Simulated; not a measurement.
# LiCs2F6Cr, r2SCAN +U: a self-consistent calculation at fixed positions

Program: an electronic-structure code (development build), plane waves with its own PAW datasets. The cell is a known structure type with other elements put in, at an estimated volume. It was generated, and needn't be a real material.

## Input

Lengths are in Å, energies in eV and positions fractional. Keys for the starting density, mixing and convergence are left out.

```yaml
crystal:
  lattice:
    - [3.09646605, 5.36323461, 0.0]
    - [-3.09646605, 5.36323461, 0.0]
    - [0.0, 0.0, 5.04036693]
  atoms:
    - { symbol: Li, position: [0.0, 0.0, 0.5] }
    - { symbol: Cs, position: [0.3333, 0.3333, 0.2699] }
    - { symbol: Cs, position: [0.6666, 0.6667, 0.7301] }
    - { symbol: F, position: [0.1388, 0.1392, 0.7618] }
    - { symbol: F, position: [0.722, 0.1388, 0.7618] }
    - { symbol: F, position: [0.1392, 0.722, 0.7618] }
    - { symbol: F, position: [0.278, 0.8608, 0.2382] }
    - { symbol: F, position: [0.8608, 0.8612, 0.2382] }
    - { symbol: F, position: [0.8612, 0.278, 0.2382] }
    - { symbol: Cr, position: [0.0, 0.0, 0.0], spin: 3.0 }
kpoints:
  mp_grid: { grid: [4, 4, 4], shift: [0.0, 0.0, 0.0] }
magnetization:
  spin_polarized: true
scf:
  occupations: { method: fermi_dirac }
  lower_state_search: "off"
hamiltonian:
  pseudopotentials: { kind: paw }
  xc: r2scan
  hubbard:
    projectors: all-electron-ortho-atomic
    sites: [{ species: Cr, l: d, u_eff: 1.23 }]
basis:
  ecutwfc: 500
```

## Result

- Free energy: -19831.8197 eV per cell, -1983.1820 eV per atom (its zero depends on the PAW datasets)
- Energy extrapolated to zero smearing: -19831.8197 eV per cell
- Valence electrons: 77
- k-points at the start of the run: 24
- Spin: collinear
- Total spin moment of the cell: about 3.0 μB

Electrons near each atom are the smooth valence density's integral over a sphere (radii in Å: Li 1.40, Cs 1.40, F 0.96, Cr 1.40). The spheres may overlap, only waves up to 11 Å⁻¹ are summed, and the values aren't ionic charges. The spin moments are the program's own, from other spheres that don't overlap.

| Atom | Electrons | Spin moment, μB |
|---|---|---|
| Li 1 | 3.83 | 0.00 |
| Cs 2 | 6.69 | 0.00 |
| Cs 3 | 6.69 | 0.00 |
| F 4 | 6.76 | 0.01 |
| F 5 | 6.76 | 0.01 |
| F 6 | 6.76 | 0.01 |
| F 7 | 6.76 | 0.01 |
| F 8 | 6.76 | 0.01 |
| F 9 | 6.76 | 0.01 |
| Cr 10 | 14.32 | 2.40 |

Eigenvalues of the Hubbard occupation matrices (spin up; spin down):

- Cr 10 3d: 0.25 0.25 0.98 0.98 0.98; 0.09 0.09 0.10 0.20 0.20

Long-wave Fourier components of the smooth valence density, as the integral over the cell of the density times exp(-iG·r), in electrons:

| h k l | d, Å | Re | Im |
|---|---|---|---|
| 0 1 0 | 5.363 | 22.7 | 0.00 |
| 1 0 0 | 5.363 | 22.7 | 0.00 |
| 1 1 0 | 5.363 | 22.7 | 0.00 |
| 0 0 1 | 5.040 | 10.7 | 0.00 |
| 0 1 1 | 3.673 | 9.09 | 0.00 |
| 0 1 -1 | 3.673 | 10.3 | 0.00 |
| 1 0 1 | 3.673 | 9.10 | 0.00 |
| 1 0 -1 | 3.673 | 10.3 | 0.00 |
| 1 1 1 | 3.673 | 10.3 | 0.00 |
| 1 1 -1 | 3.673 | 9.10 | 0.00 |
| 1 2 0 | 3.096 | 9.34 | 0.05 |
| 1 -1 0 | 3.096 | 9.34 | 0.05 |
| 2 1 0 | 3.096 | 9.34 | -0.05 |
| 0 2 0 | 2.682 | -5.34 | 0.00 |

This state isn't known to be the ground state.
